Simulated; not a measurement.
# NBrH4, PBE: a self-consistent calculation at fixed positions

Program: an electronic-structure code (development build), plane waves with its own PAW datasets. The cell is strained, with displaced atoms. It was generated, and needn't be a real material.

## Input

Lengths are in Å, energies in eV and positions fractional. Keys for the starting density, mixing and convergence are left out.

```yaml
crystal:
  lattice:
    - [4.103895, -0.00154, -0.005981]
    - [-0.00154, 4.058884, 0.010419]
    - [-0.005981, 0.010419, 4.10073]
  atoms:
    - { symbol: "N", position: [0.999078, 0.003739, 0.993641] }
    - { symbol: Br, position: [0.509912, 0.506855, 0.501858] }
    - { symbol: H, position: [0.148967, 0.144948, 0.139093] }
    - { symbol: H, position: [0.151968, 0.848355, 0.857639] }
    - { symbol: H, position: [0.854175, 0.852885, 0.142603] }
    - { symbol: H, position: [0.851734, 0.15089, 0.842353] }
kpoints:
  mp_grid: { grid: [5, 5, 5], shift: [0.0, 0.0, 0.5] }
magnetization:
  spin_polarized: false
scf:
  occupations: { method: methfessel_paxton, width: 0.2096 }
  lower_state_search: "off"
hamiltonian:
  pseudopotentials: { kind: paw }
  xc: pbe
basis:
  ecutwfc: 420
```

## Result

- Free energy: -3233.8459 eV per cell, -538.9743 eV per atom (its zero depends on the PAW datasets)
- Energy extrapolated to zero smearing: -3233.8459 eV per cell
- Valence electrons: 16
- k-points at the start of the run: 63
- Spin: not polarised

Electrons near each atom are the smooth valence density's integral over a sphere (radii in Å: N 1.02, Br 1.40, H 0.66). The spheres may overlap, only waves up to 11 Å⁻¹ are summed, and the values aren't ionic charges.

| Atom | Electrons |
|---|---|
| N 1 | 5.59 |
| Br 2 | 6.09 |
| H 3 | 0.91 |
| H 4 | 0.88 |
| H 5 | 0.88 |
| H 6 | 0.88 |

Long-wave Fourier components of the smooth valence density, as the integral over the cell of the density times exp(-iG·r), in electrons:

| h k l | d, Å | Re | Im |
|---|---|---|---|
| 1 0 0 | 4.104 | 1.19 | 0.29 |
| 0 0 1 | 4.101 | 1.22 | 0.26 |
| 0 1 0 | 4.059 | 1.21 | 0.10 |
| 1 0 -1 | 2.905 | 6.85 | -0.31 |
| 1 0 1 | 2.897 | 6.79 | -0.09 |
| 0 1 1 | 2.892 | 6.83 | -0.06 |
| 1 -1 0 | 2.887 | 6.75 | 0.03 |
| 1 1 0 | 2.885 | 6.77 | -0.35 |
| 0 1 -1 | 2.877 | 6.72 | -0.26 |
| 1 -1 -1 | 2.367 | 1.66 | 0.79 |
| 1 1 1 | 2.361 | 1.64 | 1.06 |
| 1 1 -1 | 2.358 | 1.60 | -0.86 |
| 1 -1 1 | 2.354 | 1.61 | -0.65 |
| 2 0 0 | 2.052 | 2.76 | -0.08 |

This state isn't known to be the ground state.
